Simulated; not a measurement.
# N5Nb4, r2SCAN: a self-consistent calculation at fixed positions

Program: an electronic-structure code (development build), plane waves with its own PAW datasets. The cell matches entry 1539323 of the Crystallography Open Database, at 1.006 times its volume per atom.

## Input

Lengths are in Å, energies in eV and positions fractional. Keys for the starting density, mixing and convergence are left out.

```yaml
crystal:
  lattice:
    - [-3.44308649, 3.44308649, 2.15311883]
    - [3.44308649, -3.44308649, 2.15311883]
    - [3.44308649, 3.44308649, -2.15311883]
  atoms:
    - { symbol: "N", position: [0.5, 0.5, 0.0] }
    - { symbol: "N", position: [0.3, 0.1, 0.4] }
    - { symbol: "N", position: [0.1, 0.7, 0.8] }
    - { symbol: "N", position: [0.7, 0.9, 0.6] }
    - { symbol: "N", position: [0.9, 0.3, 0.2] }
    - { symbol: Nb, position: [0.2, 0.4, 0.6] }
    - { symbol: Nb, position: [0.4, 0.8, 0.2] }
    - { symbol: Nb, position: [0.8, 0.6, 0.4] }
    - { symbol: Nb, position: [0.6, 0.2, 0.8] }
kpoints:
  mp_grid: { grid: [5, 5, 4], shift: [0.5, 0.5, 0.0] }
magnetization:
  spin_polarized: false
scf:
  occupations: { method: gaussian, width: 0.0768 }
  lower_state_search: "off"
hamiltonian:
  pseudopotentials: { kind: paw }
  xc: r2scan
basis:
  ecutwfc: 500
```

## Result

- Free energy: -20189.0071 eV per cell, -2243.2230 eV per atom (its zero depends on the PAW datasets)
- Energy extrapolated to zero smearing: -20189.0011 eV per cell
- Valence electrons: 77
- k-points at the start of the run: 51
- Spin: not polarised

Electrons near each atom are the smooth valence density's integral over a sphere (radii in Å: N 1.02, Nb 1.40). The spheres may overlap, only waves up to 11 Å⁻¹ are summed, and the values aren't ionic charges.

| Atom | Electrons |
|---|---|
| N 1 | 4.92 |
| N 2 | 5.08 |
| N 3 | 5.08 |
| N 4 | 5.08 |
| N 5 | 5.08 |
| Nb 6 | 11.71 |
| Nb 7 | 11.71 |
| Nb 8 | 11.71 |
| Nb 9 | 11.71 |

Long-wave Fourier components of the smooth valence density, as its integral over the cell times exp(-iG·r), in electrons:

| h k l | d, Å | Re | Im |
|---|---|---|---|
| 1 -1 0 | 4.869 | -9.65 | 0.00 |
| 0 0 1 | 4.869 | -9.65 | 0.00 |
| 0 1 0 | 3.651 | -8.02 | 0.00 |
| 0 1 -1 | 3.651 | -8.02 | 0.00 |
| 1 0 0 | 3.651 | -8.02 | 0.00 |
| 1 0 -1 | 3.651 | -8.02 | 0.00 |
| 1 -1 -1 | 3.443 | -7.59 | 0.00 |
| 1 -1 1 | 3.443 | -7.59 | 0.00 |
| 0 1 1 | 2.505 | 7.05 | 0.00 |
| 0 1 -2 | 2.505 | -5.29 | 0.00 |
| 1 0 1 | 2.505 | -5.29 | 0.00 |
| 1 0 -2 | 2.505 | 7.05 | 0.00 |
| 1 -2 0 | 2.505 | -5.29 | 0.00 |
| 1 -2 1 | 2.505 | 7.05 | 0.00 |

This state isn't known to be the ground state.
